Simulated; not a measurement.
# AlN3, r2SCAN: a self-consistent calculation at fixed positions

Program: an electronic-structure code (development build), plane waves with its own PAW datasets. The cell is a known structure type with other elements put in, at an estimated volume. It was generated, and needn't be a real material.

## Input

Lengths are in Å, energies in eV and positions fractional. Keys for the starting density, mixing and convergence are left out.

```yaml
crystal:
  lattice:
    - [3.332264, 0.0, 0.0]
    - [0.0, 3.332264, 0.0]
    - [0.0, 0.0, 3.194851]
  atoms:
    - { symbol: Al, position: [0.0, 0.0, 0.0] }
    - { symbol: "N", position: [0.5, 0.5, 0.0] }
    - { symbol: "N", position: [0.0, 0.5, 0.5] }
    - { symbol: "N", position: [0.5, 0.0, 0.5] }
kpoints:
  mp_grid: { grid: [5, 5, 6], shift: [0.5, 0.5, 0.0] }
magnetization:
  spin_polarized: false
scf:
  occupations: { method: gaussian, width: 0.0688 }
  lower_state_search: "off"
hamiltonian:
  pseudopotentials: { kind: paw }
  xc: r2scan
basis:
  ecutwfc: 500
```

## Result

- Free energy: -1686.1339 eV per cell, -421.5335 eV per atom (its zero depends on the PAW datasets)
- Energy extrapolated to zero smearing: -1686.1318 eV per cell
- Valence electrons: 18
- k-points at the start of the run: 24
- Spin: not polarised

Electrons near each atom are the smooth valence density's integral over a sphere (radii in Å: Al 1.40, N 1.02). The spheres may overlap, only waves up to 11 Å⁻¹ are summed, and the values aren't ionic charges.

| Atom | Electrons |
|---|---|
| Al 1 | 2.09 |
| N 2 | 4.46 |
| N 3 | 4.50 |
| N 4 | 4.50 |

Long-wave Fourier components of the smooth valence density, as its integral over the cell times exp(-iG·r), in electrons:

| h k l | d, Å | Re | Im |
|---|---|---|---|
| 0 1 0 | 3.332 | -2.92 | 0.00 |
| 1 0 0 | 3.332 | -2.92 | 0.00 |
| 0 0 1 | 3.195 | -2.95 | 0.00 |
| 1 1 0 | 2.356 | -2.69 | 0.00 |
| 1 -1 0 | 2.356 | -2.69 | 0.00 |
| 0 1 1 | 2.306 | -2.63 | 0.00 |
| 0 1 -1 | 2.306 | -2.63 | 0.00 |
| 1 0 1 | 2.306 | -2.63 | 0.00 |
| 1 0 -1 | 2.306 | -2.63 | 0.00 |
| 1 1 1 | 1.896 | 5.17 | 0.00 |
| 1 1 -1 | 1.896 | 5.17 | 0.00 |
| 1 -1 1 | 1.896 | 5.17 | 0.00 |
| 1 -1 -1 | 1.896 | 5.17 | 0.00 |
| 0 2 0 | 1.666 | 3.83 | 0.00 |

This state isn't known to be the ground state.
